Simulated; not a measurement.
# CoAs3Ca2, PBE with spin-orbit coupling: a self-consistent calculation at fixed positions

Program: an electronic-structure code (development build), plane waves with its own PAW datasets. The cell is a known structure type with other elements put in, then strained and with its atoms displaced. It was generated, and needn't be a real material.

## Input

Lengths are in Å, energies in eV and positions fractional. Keys for the starting density, mixing and convergence are left out.

```yaml
crystal:
  lattice:
    - [2.725534, 2.553574, 0.016118]
    - [2.700643, -2.527177, -0.04781]
    - [1.793869, -0.142164, -12.336674]
  atoms:
    - { symbol: Co, position: [0.667352, 0.721668, 0.495943] }
    - { symbol: As, position: [0.211543, 0.224376, 0.500937] }
    - { symbol: As, position: [0.825128, 0.862334, 0.315534] }
    - { symbol: Ca, position: [0.354463, 0.281213, 0.2764] }
    - { symbol: Ca, position: [0.160877, 0.213881, 0.704977] }
    - { symbol: As, position: [0.704411, 0.691566, 0.672191] }
kpoints:
  mp_grid: { grid: [5, 5, 2], shift: [0.0, 0.0, 0.5] }
magnetization:
  noncollinear: true
  spin_orbit: true
scf:
  occupations: { method: gaussian, width: 0.0101 }
hamiltonian:
  pseudopotentials: { kind: paw_fr }
  xc: pbe
basis:
  ecutwfc: 420
```

## Result

- Free energy: -23327.8869 eV per cell, -3887.9812 eV per atom (its zero depends on the PAW datasets)
- Energy extrapolated to zero smearing: -23327.8868 eV per cell
- Valence electrons: 82
- k-points at the start of the run: 25
- Spin: spinor wavefunctions, with every site's spin moment under 0.01 μB

Electrons near each atom are the smooth valence density's integral over a sphere (radii in Å: Co 1.39, As 1.40, Ca 1.40). The spheres may overlap, only waves up to 11 Å⁻¹ are summed, and the values aren't ionic charges.

| Atom | Electrons |
|---|---|
| Co 1 | 16.88 |
| As 2 | 14.08 |
| As 3 | 14.40 |
| Ca 4 | 8.91 |
| Ca 5 | 8.94 |
| As 6 | 14.44 |

Long-wave Fourier components of the smooth valence density, as its integral over the cell times exp(-iG·r), in electrons:

| h k l | d, Å | Re | Im |
|---|---|---|---|
| 0 0 1 | 12.323 | -48.3 | -1.08 |
| 0 0 2 | 6.162 | -2.83 | -2.42 |
| 0 0 3 | 4.108 | 6.07 | 3.41 |
| 1 0 0 | 3.713 | -2.71 | 11.3 |
| 0 1 0 | 3.664 | 2.88 | 8.91 |
| 1 0 1 | 3.642 | 3.51 | -7.78 |
| 0 1 1 | 3.634 | -1.82 | -15.6 |
| 1 0 -1 | 3.474 | 3.03 | -7.28 |
| 0 1 -1 | 3.402 | 0.62 | -0.26 |
| 0 1 2 | 3.330 | -2.97 | 8.91 |
| 1 0 2 | 3.308 | -5.23 | 0.31 |
| 0 0 4 | 3.081 | 25.4 | 2.03 |
| 1 0 -2 | 3.067 | -4.37 | -4.73 |
| 0 1 -2 | 2.995 | -3.37 | -4.73 |

A later search on this cell and these settings reached a state 7.8 meV per atom lower, so the state above isn't the ground state.
